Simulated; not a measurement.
# SnSb, r2SCAN: a self-consistent calculation at fixed positions

Program: an electronic-structure code (development build), plane waves with its own PAW datasets. The cell is a known structure type with other elements put in, then strained and with its atoms displaced. It was generated, and needn't be a real material.

## Input

Lengths are in Å, energies in eV and positions fractional. Keys for the starting density, mixing and convergence are left out.

```yaml
crystal:
  lattice:
    - [-0.100692, 3.004473, 3.041745]
    - [2.96779, -0.027551, 2.968604]
    - [2.972133, 2.935675, -0.031895]
  atoms:
    - { symbol: Sn, position: [0.004563, 0.006933, 0.001199] }
    - { symbol: Sb, position: [0.507821, 0.513271, 0.492143] }
kpoints:
  mp_grid: { grid: [5, 5, 5], shift: [0.5, 0.0, 0.5] }
magnetization:
  spin_polarized: false
scf:
  occupations: { method: cold, width: 0.24 }
  lower_state_search: "off"
hamiltonian:
  pseudopotentials: { kind: paw }
  xc: r2scan
basis:
  ecutwfc: 500
```

## Result

- Free energy: -12537.6056 eV per cell, -6268.8028 eV per atom (its zero depends on the PAW datasets)
- Energy extrapolated to zero smearing: -12537.6040 eV per cell
- Valence electrons: 29
- k-points at the start of the run: 63
- Spin: not polarised

Electrons near each atom are the smooth valence density's integral over a sphere (radii in Å: Sn 1.40, Sb 1.40). The spheres may overlap, only waves up to 11 Å⁻¹ are summed, and the values aren't ionic charges.

| Atom | Electrons |
|---|---|
| Sn 1 | 12.20 |
| Sb 2 | 13.15 |

Long-wave Fourier components of the smooth valence density, as the integral over the cell of the density times exp(-iG·r), in electrons:

| h k l | d, Å | Re | Im |
|---|---|---|---|
| 1 0 0 | 3.567 | -0.82 | 0.23 |
| 0 0 1 | 3.459 | -0.79 | -0.56 |
| 0 1 0 | 3.454 | -0.79 | 0.43 |
| 1 1 1 | 3.412 | -0.80 | 0.10 |
| 1 1 0 | 3.020 | 17.0 | -1.77 |
| 0 1 1 | 3.018 | 17.1 | -0.72 |
| 1 0 1 | 2.982 | 16.9 | -0.29 |
| 1 0 -1 | 2.172 | 12.2 | -0.75 |
| 1 -1 0 | 2.156 | 12.1 | 0.30 |
| 2 1 1 | 2.136 | 11.9 | -1.44 |
| 0 1 -1 | 2.108 | 11.7 | -1.02 |
| 1 2 1 | 2.099 | 11.6 | -1.70 |
| 1 1 2 | 2.088 | 11.6 | -0.69 |
| 1 -1 -1 | 1.854 | -0.59 | 0.18 |

This state isn't known to be the ground state.
